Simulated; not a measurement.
# YGa4Cd2, a composed functional: a self-consistent calculation at fixed positions

Program: an electronic-structure code (development build), plane waves with its own PAW datasets. The cell is a known structure type with other elements put in, then strained and with its atoms displaced. It was generated, and needn't be a real material.

## Input

Lengths are in Å, energies in eV and positions fractional. Keys for the starting density, mixing and convergence are left out.

```yaml
crystal:
  lattice:
    - [-3.574357, 3.556748, 2.851391]
    - [3.604435, -3.602987, 2.944797]
    - [3.48751, 3.516141, -2.907983]
  atoms:
    - { symbol: "Y", position: [0.971088, 0.016733, 0.018625] }
    - { symbol: Ga, position: [0.308485, 0.366251, 0.64072] }
    - { symbol: Ga, position: [0.341397, 0.708031, 0.013627] }
    - { symbol: Ga, position: [0.701783, 0.719086, 0.380289] }
    - { symbol: Ga, position: [0.62801, 0.270307, 0.978595] }
    - { symbol: Cd, position: [0.705597, 0.222583, 0.478797] }
    - { symbol: Cd, position: [0.244308, 0.749614, 0.533982] }
kpoints:
  mp_grid: { grid: [4, 4, 4], shift: [0.5, 0.5, 0.5] }
magnetization:
  spin_polarized: false
scf:
  occupations: { method: cold, width: 0.0617 }
  lower_state_search: "off"
hamiltonian:
  pseudopotentials: { kind: paw }
  xc:
    exchange: { pbe: { weight: 1.0, kappa: 0.701, mu: 0.2364 } }
    correlation: pbesol
basis:
  ecutwfc: 420
```

## Result

- Free energy: -35591.3352 eV per cell, -5084.4765 eV per atom (its zero depends on the PAW datasets)
- Energy extrapolated to zero smearing: -35591.3353 eV per cell
- Valence electrons: 103
- k-points at the start of the run: 32
- Spin: not polarised

Electrons near each atom are the smooth valence density's integral over a sphere (radii in Å: Y 1.40, Ga 1.40, Cd 1.40). The spheres may overlap, only waves up to 11 Å⁻¹ are summed, and the values aren't ionic charges.

| Atom | Electrons |
|---|---|
| Y 1 | 8.82 |
| Ga 2 | 12.08 |
| Ga 3 | 12.11 |
| Ga 4 | 11.98 |
| Ga 5 | 11.98 |
| Cd 6 | 18.80 |
| Cd 7 | 18.85 |

Long-wave Fourier components of the smooth valence density, as its integral over the cell times exp(-iG·r), in electrons:

| h k l | d, Å | Re | Im |
|---|---|---|---|
| 1 -1 0 | 5.069 | -19.3 | 4.72 |
| 0 0 1 | 4.947 | -18.6 | 1.96 |
| 0 1 -1 | 4.517 | -3.53 | 1.70 |
| 0 1 0 | 4.510 | -3.28 | 1.73 |
| 1 0 -1 | 4.465 | -16.1 | 0.73 |
| 1 0 0 | 4.448 | -17.1 | -0.32 |
| 1 -1 -1 | 3.545 | 9.45 | 2.20 |
| 1 -1 1 | 3.535 | 8.99 | -1.20 |
| 1 1 -1 | 2.898 | 13.6 | -8.26 |
| 1 -2 0 | 2.821 | 10.0 | -3.46 |
| 1 -2 1 | 2.821 | 14.0 | -0.45 |
| 2 -1 -1 | 2.783 | 11.7 | 1.76 |
| 2 -1 0 | 2.776 | 21.8 | 4.45 |
| 0 1 -2 | 2.767 | 6.95 | -2.81 |

This state isn't known to be the ground state.
